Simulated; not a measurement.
# Cu2La2Se2O, RPBE: a self-consistent calculation at fixed positions

Program: an electronic-structure code (development build), plane waves with its own PAW datasets. The cell is a crystal's, with a point defect. It was generated, and needn't be a real material.

## Input

Lengths are in Å, energies in eV and positions fractional. Keys for the starting density, mixing and convergence are left out.

```yaml
crystal:
  lattice:
    - [4.129908, -0.028711, 0.095168]
    - [-0.028711, 4.18554, 0.04653]
    - [0.205856, 0.100648, 9.002615]
  atoms:
    - { symbol: Cu, position: [0.218059, 0.758885, 0.522197] }
    - { symbol: Cu, position: [0.751542, 0.221657, 0.510039] }
    - { symbol: La, position: [0.288931, 0.30883, 0.147808] }
    - { symbol: La, position: [0.780434, 0.743304, 0.864162] }
    - { symbol: Se, position: [0.230809, 0.210627, 0.623699] }
    - { symbol: Se, position: [0.784727, 0.782679, 0.340117] }
    - { symbol: O, position: [0.237279, 0.746848, 0.005928] }
kpoints:
  mp_grid: { grid: [4, 4, 2], shift: [0.0, 0.0, 0.0] }
magnetization:
  spin_polarized: false
scf:
  occupations: { method: fermi_dirac }
  lower_state_search: "off"
hamiltonian:
  pseudopotentials: { kind: paw }
  xc: rpbe
basis:
  ecutwfc: 420
```

## Result

- Free energy: -37305.4924 eV per cell, -5329.3561 eV per atom (its zero depends on the PAW datasets)
- Energy extrapolated to zero smearing: -37305.4627 eV per cell
- Valence electrons: 98
- k-points at the start of the run: 20
- Spin: not polarised

Electrons near each atom are the smooth valence density's integral over a sphere (radii in Å: Cu 1.40, La 1.40, Se 1.40, O 0.95). The spheres may overlap, only waves up to 11 Å⁻¹ are summed, and the values aren't ionic charges.

| Atom | Electrons |
|---|---|
| Cu 1 | 18.81 |
| Cu 2 | 18.73 |
| La 3 | 8.22 |
| La 4 | 8.19 |
| Se 5 | 15.48 |
| Se 6 | 15.11 |
| O 7 | 5.69 |

Long-wave Fourier components of the smooth valence density, as its integral over the cell times exp(-iG·r), in electrons:

| h k l | d, Å | Re | Im |
|---|---|---|---|
| 0 0 1 | 8.994 | -37.6 | 0.83 |
| 0 0 2 | 4.497 | 29.9 | -8.15 |
| 0 1 0 | 4.184 | 7.03 | 5.85 |
| 1 0 0 | 4.126 | 7.95 | -4.79 |
| 0 1 1 | 3.827 | 0.63 | 9.22 |
| 1 0 1 | 3.818 | 5.96 | -1.64 |
| 0 1 -1 | 3.761 | -18.1 | 5.61 |
| 1 0 -1 | 3.687 | -16.9 | -3.75 |
| 1 0 2 | 3.113 | -29.1 | -6.20 |
| 0 1 2 | 3.099 | -23.2 | 0.11 |
| 0 1 -2 | 3.029 | 28.2 | -0.06 |
| 0 0 3 | 2.998 | -11.8 | 15.6 |
| 1 0 -2 | 2.973 | 32.8 | -9.35 |
| 1 -1 0 | 2.960 | -3.66 | -3.18 |

This state isn't known to be the ground state.
